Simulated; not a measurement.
# Cd4Ag4EuSi2Ir2, a composed functional: a self-consistent calculation at fixed positions

Program: an electronic-structure code (development build), plane waves with its own PAW datasets. The cell is a stack of two films. It was generated, and needn't be a real material.

## Input

Lengths are in Å, energies in eV and positions fractional. Keys for the starting density, mixing and convergence are left out.

```yaml
crystal:
  lattice:
    - [6.088018, 0.146651, -0.008488]
    - [-0.1257, -5.160722, -0.008771]
    - [-0.0133, 0.016035, 9.416658]
  atoms:
    - { symbol: Cd, position: [0.523876, 0.931263, 0.079421] }
    - { symbol: Cd, position: [0.001861, 0.923702, 0.393392] }
    - { symbol: Cd, position: [0.265106, 0.420923, 0.242688] }
    - { symbol: Cd, position: [0.741575, 0.428487, 0.560332] }
    - { symbol: Ag, position: [0.030692, 0.926303, 0.079806] }
    - { symbol: Ag, position: [0.497275, 0.927044, 0.400005] }
    - { symbol: Ag, position: [0.761519, 0.423828, 0.238173] }
    - { symbol: Ag, position: [0.243831, 0.421936, 0.558139] }
    - { symbol: Eu, position: [0.211668, 0.748445, 0.839067] }
    - { symbol: Si, position: [0.70383, 0.937205, 0.771571] }
    - { symbol: Si, position: [0.704098, 0.558005, 0.897611] }
    - { symbol: Ir, position: [0.959453, 0.245756, 0.838261] }
    - { symbol: Ir, position: [0.45755, 0.247078, 0.834372] }
kpoints:
  mp_grid: { grid: [3, 4, 2], shift: [0.5, 0.5, 0.0] }
magnetization:
  spin_polarized: false
scf:
  occupations: { method: fermi_dirac }
  lower_state_search: "off"
hamiltonian:
  pseudopotentials: { kind: paw }
  xc:
    exchange: { pbe: { weight: 1.0, kappa: 1.006, mu: 0.1628 } }
    correlation: lda
basis:
  ecutwfc: 420
```

## Result

- Free energy: -97391.6680 eV per cell, -7491.6668 eV per atom (its zero depends on the PAW datasets)
- Energy extrapolated to zero smearing: -97391.2675 eV per cell
- Valence electrons: 215
- k-points at the start of the run: 12
- Spin: not polarised

Electrons near each atom are the smooth valence density's integral over a sphere (radii in Å: Cd 1.40, Ag 1.40, Eu 1.40, Si 1.40, Ir 1.40). The spheres may overlap, only waves up to 11 Å⁻¹ are summed, and the values aren't ionic charges.

| Atom | Electrons |
|---|---|
| Cd 1 | 18.74 |
| Cd 2 | 18.62 |
| Cd 3 | 18.62 |
| Cd 4 | 18.61 |
| Ag 5 | 18.05 |
| Ag 6 | 17.89 |
| Ag 7 | 17.89 |
| Ag 8 | 17.94 |
| Eu 9 | 14.88 |
| Si 10 | 3.80 |
| Si 11 | 3.85 |
| Ir 12 | 16.07 |
| Ir 13 | 16.14 |

Long-wave Fourier components of the smooth valence density, as its integral over the cell times exp(-iG·r), in electrons:

| h k l | d, Å | Re | Im |
|---|---|---|---|
| 0 0 1 | 9.417 | -1.13 | -17.4 |
| 1 0 0 | 6.083 | 0.91 | -9.57 |
| 0 1 0 | 5.156 | 1.08 | -14.0 |
| 1 0 -1 | 5.116 | -4.90 | -6.10 |
| 1 0 1 | 5.103 | 5.90 | -3.89 |
| 0 0 2 | 4.708 | -2.00 | 16.7 |
| 0 1 -1 | 4.529 | 10.0 | 19.2 |
| 0 1 1 | 4.516 | 42.9 | -5.06 |
| 1 -1 0 | 4.031 | -9.52 | -4.54 |
| 1 1 0 | 3.842 | 9.69 | 2.12 |
| 1 0 -2 | 3.728 | -11.1 | 0.53 |
| 1 0 2 | 3.718 | 7.81 | 8.68 |
| 1 -1 1 | 3.707 | -5.40 | -10.4 |
| 1 -1 -1 | 3.704 | -7.89 | 8.07 |

This state isn't known to be the ground state.
